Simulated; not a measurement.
# NbO2Li, a composed functional: a self-consistent calculation at fixed positions

Program: an electronic-structure code (development build), plane waves with its own PAW datasets. The cell is a known structure type with other elements put in, then strained and with its atoms displaced. It was generated, and needn't be a real material.

## Input

Lengths are in Å, energies in eV and positions fractional. Keys for the starting density, mixing and convergence are left out.

```yaml
crystal:
  lattice:
    - [3.00535, -0.001103, -0.013114]
    - [-1.50363, 2.563995, -0.029278]
    - [-1.525755, 0.783215, 5.11626]
  atoms:
    - { symbol: Nb, position: [0.475835, 0.460097, 0.51812], spin: 1.0 }
    - { symbol: O, position: [0.231262, 0.788617, 0.710979] }
    - { symbol: O, position: [0.731854, 0.195188, 0.29105] }
    - { symbol: Li, position: [0.986808, 0.984583, 0.989349] }
kpoints:
  mp_grid: { grid: [7, 7, 4], shift: [0, 0, 0] }
magnetization:
  spin_polarized: true
scf:
  occupations: { method: fermi_dirac, width: 0.0218 }
hamiltonian:
  pseudopotentials: { kind: paw }
  xc: { preset: r2scan0, exx: 0.142 }
basis:
  ecutwfc: 500
```

## Result

- Free energy: -5907.4538 eV per cell, -1476.8634 eV per atom (its zero depends on the PAW datasets)
- Energy extrapolated to zero smearing: -5907.4538 eV per cell
- Valence electrons: 28
- k-points at the start of the run: 99
- Spin: collinear, with every site's spin moment under 0.01 μB

Electrons near each atom are the smooth valence density's integral over a sphere (radii in Å: Nb 1.40, O 0.95, Li 1.40). The spheres may overlap, only waves up to 11 Å⁻¹ are summed, and the values aren't ionic charges.

| Atom | Electrons |
|---|---|
| Nb 1 | 12.36 |
| O 2 | 5.97 |
| O 3 | 5.85 |
| Li 4 | 2.87 |

Long-wave Fourier components of the smooth valence density, as its integral over the cell times exp(-iG·r), in electrons:

| h k l | d, Å | Re | Im |
|---|---|---|---|
| 0 0 1 | 5.120 | -10.4 | 1.29 |
| 0 0 2 | 2.560 | 0.04 | -0.98 |
| 1 -1 -1 | 2.555 | -4.27 | -0.29 |
| 1 0 0 | 2.546 | -3.83 | -0.67 |
| 0 1 0 | 2.539 | -1.41 | -1.13 |
| 1 0 -1 | 2.472 | -0.69 | 0.51 |
| 1 -1 0 | 2.462 | -0.47 | -1.05 |
| 0 1 1 | 2.411 | -0.85 | 0.65 |
| 0 1 -1 | 2.160 | 11.4 | 1.95 |
| 1 -1 -2 | 2.143 | 12.3 | 0.83 |
| 1 0 1 | 2.127 | 12.1 | 1.09 |
| 1 0 -2 | 2.002 | 0.89 | -1.07 |
| 1 -1 1 | 1.988 | 0.99 | 1.02 |
| 0 1 2 | 1.941 | -0.95 | 0.25 |

This state isn't known to be the ground state.
